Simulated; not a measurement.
# VK3O8C, r2SCAN: a self-consistent calculation at fixed positions

Program: an electronic-structure code (development build), plane waves with its own PAW datasets. The cell is strained, with displaced atoms. It was generated, and needn't be a real material.

## Input

Lengths are in Å, energies in eV and positions fractional. Keys for the starting density, mixing and convergence are left out.

```yaml
crystal:
  lattice:
    - [4.40911285, 4.59304336, 0.00090817]
    - [4.40896671, -4.59290189, -0.01749127]
    - [2.98868703, -0.00926025, -4.62841817]
  atoms:
    - { symbol: V, position: [0.41253734, 0.42576175, 0.78938245] }
    - { symbol: K, position: [0.99269856, 0.9983811, 0.75315261] }
    - { symbol: K, position: [0.75836717, 0.30534894, 0.17884651] }
    - { symbol: K, position: [0.33666611, 0.76836819, 0.14195955] }
    - { symbol: O, position: [0.30262197, 0.29427474, 0.14370557] }
    - { symbol: O, position: [0.66002826, 0.68293982, 0.72102334] }
    - { symbol: O, position: [0.66591605, 0.67940746, 0.33979854] }
    - { symbol: O, position: [0.91929765, 0.9159204, 0.29647478] }
    - { symbol: O, position: [0.4458322, 0.16600117, 0.7077406] }
    - { symbol: O, position: [0.17434133, 0.44541186, 0.70091675] }
    - { symbol: O, position: [0.65036594, 0.21471872, 0.74639122] }
    - { symbol: O, position: [0.22844217, 0.64980906, 0.73128508] }
    - { symbol: C, position: [0.75124255, 0.74066147, 0.44144327] }
kpoints:
  mp_grid: { grid: [3, 3, 4], shift: [0.5, 0.0, 0.0] }
magnetization:
  spin_polarized: false
scf:
  occupations: { method: fermi_dirac }
  lower_state_search: "off"
hamiltonian:
  pseudopotentials: { kind: paw }
  xc: r2scan
basis:
  ecutwfc: 500
```

## Result

- Free energy: -12344.8632 eV per cell, -949.6049 eV per atom (its zero depends on the PAW datasets)
- Energy extrapolated to zero smearing: -12344.8632 eV per cell
- Valence electrons: 92
- k-points at the start of the run: 19
- Spin: not polarised

Electrons near each atom are the smooth valence density's integral over a sphere (radii in Å: V 1.40, K 1.40, O 0.95, C 1.06). The spheres may overlap, only waves up to 11 Å⁻¹ are summed, and the values aren't ionic charges.

| Atom | Electrons |
|---|---|
| V 1 | 14.45 |
| K 2 | 7.85 |
| K 3 | 7.86 |
| K 4 | 7.87 |
| O 5 | 5.70 |
| O 6 | 5.98 |
| O 7 | 6.40 |
| O 8 | 6.02 |
| O 9 | 5.77 |
| O 10 | 5.84 |
| O 11 | 5.72 |
| O 12 | 5.78 |
| C 13 | 7.10 |

Long-wave Fourier components of the smooth valence density, as the integral over the cell of the density times exp(-iG·r), in electrons:

| h k l | d, Å | Re | Im |
|---|---|---|---|
| 1 0 0 | 5.768 | -13.4 | -1.96 |
| 0 1 0 | 5.756 | -10.1 | -1.30 |
| 0 1 1 | 4.715 | 7.83 | -16.8 |
| 1 0 1 | 4.702 | 8.53 | -17.6 |
| 0 0 1 | 4.623 | 1.38 | 16.3 |
| 1 -1 0 | 4.593 | 17.6 | 3.02 |
| 1 1 1 | 4.217 | -10.5 | 3.04 |
| 1 1 0 | 3.699 | 11.1 | 14.6 |
| 1 -1 -1 | 3.265 | -4.39 | -3.94 |
| 1 -1 1 | 3.252 | -7.52 | 4.26 |
| 0 2 1 | 3.108 | 7.73 | 21.9 |
| 2 0 1 | 3.104 | 7.46 | 20.7 |
| 1 0 -1 | 3.036 | -13.2 | -0.40 |
| 0 1 -1 | 3.029 | -9.44 | 0.46 |

This state isn't known to be the ground state.
